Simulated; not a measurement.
# CdSnNa2S4, r2SCAN: a self-consistent calculation at fixed positions

Program: an electronic-structure code (development build), plane waves with its own PAW datasets. The cell is strained, with displaced atoms. It was generated, and needn't be a real material.

## Input

Lengths are in Å, energies in eV and positions fractional. Keys for the starting density, mixing and convergence are left out.

```yaml
crystal:
  lattice:
    - [4.569484, 4.67852, -0.048371]
    - [4.532036, -4.641625, 0.021386]
    - [4.571315, 0.053097, -4.652201]
  atoms:
    - { symbol: Cd, position: [0.012291, 0.008117, 0.495288] }
    - { symbol: Sn, position: [0.259849, 0.743405, 0.995664] }
    - { symbol: Na, position: [0.796954, 0.230823, 0.976347] }
    - { symbol: Na, position: [0.513402, 0.427889, 0.51005] }
    - { symbol: S, position: [0.60082, 0.850539, 0.98131] }
    - { symbol: S, position: [0.127521, 0.347286, 0.033001] }
    - { symbol: S, position: [0.349256, 0.102684, 0.529544] }
    - { symbol: S, position: [0.915857, 0.656326, 0.445333] }
kpoints:
  mp_grid: { grid: [4, 4, 4], shift: [0.5, 0.5, 0.0] }
magnetization:
  spin_polarized: false
scf:
  occupations: { method: fermi_dirac }
  lower_state_search: "off"
hamiltonian:
  pseudopotentials: { kind: paw }
  xc: r2scan
basis:
  ecutwfc: 500
```

## Result

- Free energy: -20913.9397 eV per cell, -2614.2425 eV per atom (its zero depends on the PAW datasets)
- Energy extrapolated to zero smearing: -20913.9397 eV per cell
- Valence electrons: 76
- k-points at the start of the run: 32
- Spin: not polarised

Electrons near each atom are the smooth valence density's integral over a sphere (radii in Å: Cd 1.40, Sn 1.40, Na 1.40, S 1.32). The spheres may overlap, only waves up to 11 Å⁻¹ are summed, and the values aren't ionic charges.

| Atom | Electrons |
|---|---|
| Cd 1 | 18.85 |
| Sn 2 | 12.33 |
| Na 3 | 8.30 |
| Na 4 | 8.49 |
| S 5 | 5.45 |
| S 6 | 5.38 |
| S 7 | 5.42 |
| S 8 | 5.38 |

Long-wave Fourier components of the smooth valence density, as the integral over the cell of the density times exp(-iG·r), in electrons:

| h k l | d, Å | Re | Im |
|---|---|---|---|
| 1 0 1 | 5.384 | -9.88 | -5.87 |
| 0 1 0 | 5.328 | 11.8 | 0.10 |
| 1 0 0 | 5.305 | 11.7 | -6.42 |
| 0 1 1 | 5.302 | -9.11 | 8.51 |
| 1 -1 0 | 4.660 | 6.18 | -0.25 |
| 0 0 1 | 4.638 | -5.91 | 0.34 |
| 1 1 1 | 4.551 | -5.24 | -2.35 |
| 1 -1 1 | 3.312 | -34.9 | 18.4 |
| 2 0 1 | 3.269 | -35.1 | -4.71 |
| 1 -1 -1 | 3.263 | -33.7 | 20.6 |
| 1 1 2 | 3.260 | 24.6 | 0.49 |
| 0 2 1 | 3.243 | -35.3 | 4.17 |
| 1 1 0 | 3.236 | 24.1 | -1.68 |
| 2 -1 1 | 2.822 | -9.19 | -2.43 |

This state isn't known to be the ground state.
